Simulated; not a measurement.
# Na4Mg2Pb2, a composed functional: a self-consistent calculation at fixed positions

Program: an electronic-structure code (development build), plane waves with its own PAW datasets. The cell is strained, with displaced atoms. It was generated, and needn't be a real material.

## Input

Lengths are in Å, energies in eV and positions fractional. Keys for the starting density, mixing and convergence are left out.

```yaml
crystal:
  lattice:
    - [5.005333, 0.00129, 0.033588]
    - [-2.501549, 4.344643, 0.027593]
    - [0.066854, 0.102017, 9.914228]
  atoms:
    - { symbol: Na, position: [0.316208, 0.662066, 0.582817] }
    - { symbol: Na, position: [0.676925, 0.335399, 0.053428] }
    - { symbol: Na, position: [0.372495, 0.668479, 0.920215] }
    - { symbol: Na, position: [0.668694, 0.317523, 0.411019] }
    - { symbol: Mg, position: [0.978254, 0.007077, 0.227083] }
    - { symbol: Mg, position: [0.0326, 0.007814, 0.754516] }
    - { symbol: Pb, position: [0.338653, 0.663046, 0.253418] }
    - { symbol: Pb, position: [0.651435, 0.335714, 0.756241] }
kpoints:
  mp_grid: { grid: [3, 3, 1], shift: [0, 0, 0] }
magnetization:
  spin_polarized: false
scf:
  occupations: { method: gaussian, width: 0.2176 }
hamiltonian:
  pseudopotentials: { kind: paw }
  xc:
    exchange: hjs_pbesol
    correlation: pbesol
    exx: { coeff: 0.259, omega: 0.175 }
basis:
  ecutwfc: 420
```

## Result

The hybrid ran on the mesh above. Its free energy and density were then corrected to a 4×4×2 mesh, by adding the change that a PBEsol run showed between the two meshes.

- Free energy: -33348.6547 eV per cell, -4168.5818 eV per atom (its zero depends on the PAW datasets)
- Valence electrons: 84
- k-points at the start of the run: 5
- Spin: not polarised

Electrons near each atom are the smooth valence density's integral over a sphere (radii in Å: Na 1.40, Mg 1.40, Pb 1.40). The spheres may overlap, only waves up to 11 Å⁻¹ are summed, and the values aren't ionic charges.

| Atom | Electrons |
|---|---|
| Na 1 | 8.27 |
| Na 2 | 8.31 |
| Na 3 | 8.31 |
| Na 4 | 8.27 |
| Mg 5 | 8.87 |
| Mg 6 | 8.89 |
| Pb 7 | 12.20 |
| Pb 8 | 12.24 |

Long-wave Fourier components of the smooth valence density, as its integral over the cell times exp(-iG·r), in electrons:

| h k l | d, Å | Re | Im |
|---|---|---|---|
| 0 0 1 | 9.912 | 2.79 | 1.08 |
| 0 0 2 | 4.956 | -21.1 | 1.42 |
| 0 1 0 | 4.345 | -9.00 | -1.18 |
| 1 0 0 | 4.338 | -10.7 | 0.13 |
| 1 -1 0 | 4.336 | -7.71 | 1.00 |
| 0 1 1 | 4.010 | 5.36 | -1.34 |
| 1 0 1 | 4.006 | -2.77 | 1.09 |
| 1 -1 1 | 3.975 | 11.5 | 0.89 |
| 1 -1 -1 | 3.971 | -5.59 | -1.39 |
| 0 1 -1 | 3.950 | -4.29 | 0.01 |
| 1 0 -1 | 3.942 | 1.21 | 4.04 |
| 0 0 3 | 3.304 | 0.62 | 0.47 |
| 0 1 2 | 3.301 | -11.4 | -2.74 |
| 1 0 2 | 3.300 | -15.6 | -2.55 |

This state isn't known to be the ground state.
